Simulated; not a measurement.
# InNSc3, PBE with spin-orbit coupling: a self-consistent calculation at fixed positions

Program: an electronic-structure code (development build), plane waves with its own PAW datasets. The cell matches entry 1533894 of the Crystallography Open Database, at 1.018 times its volume per atom.

## Input

Lengths are in Å, energies in eV and positions fractional. Keys for the starting density, mixing and convergence are left out.

```yaml
crystal:
  lattice:
    - [4.47418522, 0.0, 0.0]
    - [0.0, 4.47418522, 0.0]
    - [0.0, 0.0, 4.47418522]
  atoms:
    - { symbol: In, position: [0.0, 0.0, 0.0] }
    - { symbol: "N", position: [0.5, 0.5, 0.5] }
    - { symbol: Sc, position: [0.5, 0.5, 0.0] }
    - { symbol: Sc, position: [0.0, 0.5, 0.5] }
    - { symbol: Sc, position: [0.5, 0.0, 0.5] }
kpoints:
  mp_grid: { grid: [4, 4, 4], shift: [0.5, 0.5, 0.5] }
magnetization:
  noncollinear: true
  spin_orbit: true
scf:
  occupations: { method: fermi_dirac }
hamiltonian:
  pseudopotentials: { kind: paw_fr }
  xc: pbe
basis:
  ecutwfc: 420
```

## Result

- Free energy: -12397.0073 eV per cell, -2479.4015 eV per atom (its zero depends on the PAW datasets)
- Energy extrapolated to zero smearing: -12396.9606 eV per cell
- Valence electrons: 51
- k-points at the start of the run: 4
- Spin: spinor wavefunctions, with every site's spin moment under 0.01 μB

Electrons near each atom are the smooth valence density's integral over a sphere (radii in Å: In 1.40, N 1.02, Sc 1.40). The spheres may overlap, only waves up to 11 Å⁻¹ are summed, and the values aren't ionic charges.

| Atom | Electrons |
|---|---|
| In 1 | 11.65 |
| N 2 | 4.90 |
| Sc 3 | 9.68 |
| Sc 4 | 9.68 |
| Sc 5 | 9.68 |

Long-wave Fourier components of the smooth valence density, as its integral over the cell times exp(-iG·r), in electrons:

| h k l | d, Å | Re | Im |
|---|---|---|---|
| 0 0 1 | 4.474 | -2.54 | 0.00 |
| 0 1 0 | 4.474 | -2.54 | 0.00 |
| 1 0 0 | 4.474 | -2.54 | 0.00 |
| 0 1 1 | 3.164 | 4.95 | 0.00 |
| 0 1 -1 | 3.164 | 4.95 | 0.00 |
| 1 0 1 | 3.164 | 4.95 | 0.00 |
| 1 0 -1 | 3.164 | 4.95 | 0.00 |
| 1 1 0 | 3.164 | 4.95 | 0.00 |
| 1 -1 0 | 3.164 | 4.95 | 0.00 |
| 1 1 1 | 2.583 | 20.0 | 0.00 |
| 1 1 -1 | 2.583 | 20.0 | 0.00 |
| 1 -1 1 | 2.583 | 20.0 | 0.00 |
| 1 -1 -1 | 2.583 | 20.0 | 0.00 |
| 0 0 2 | 2.237 | 22.1 | 0.00 |

This state isn't known to be the ground state.
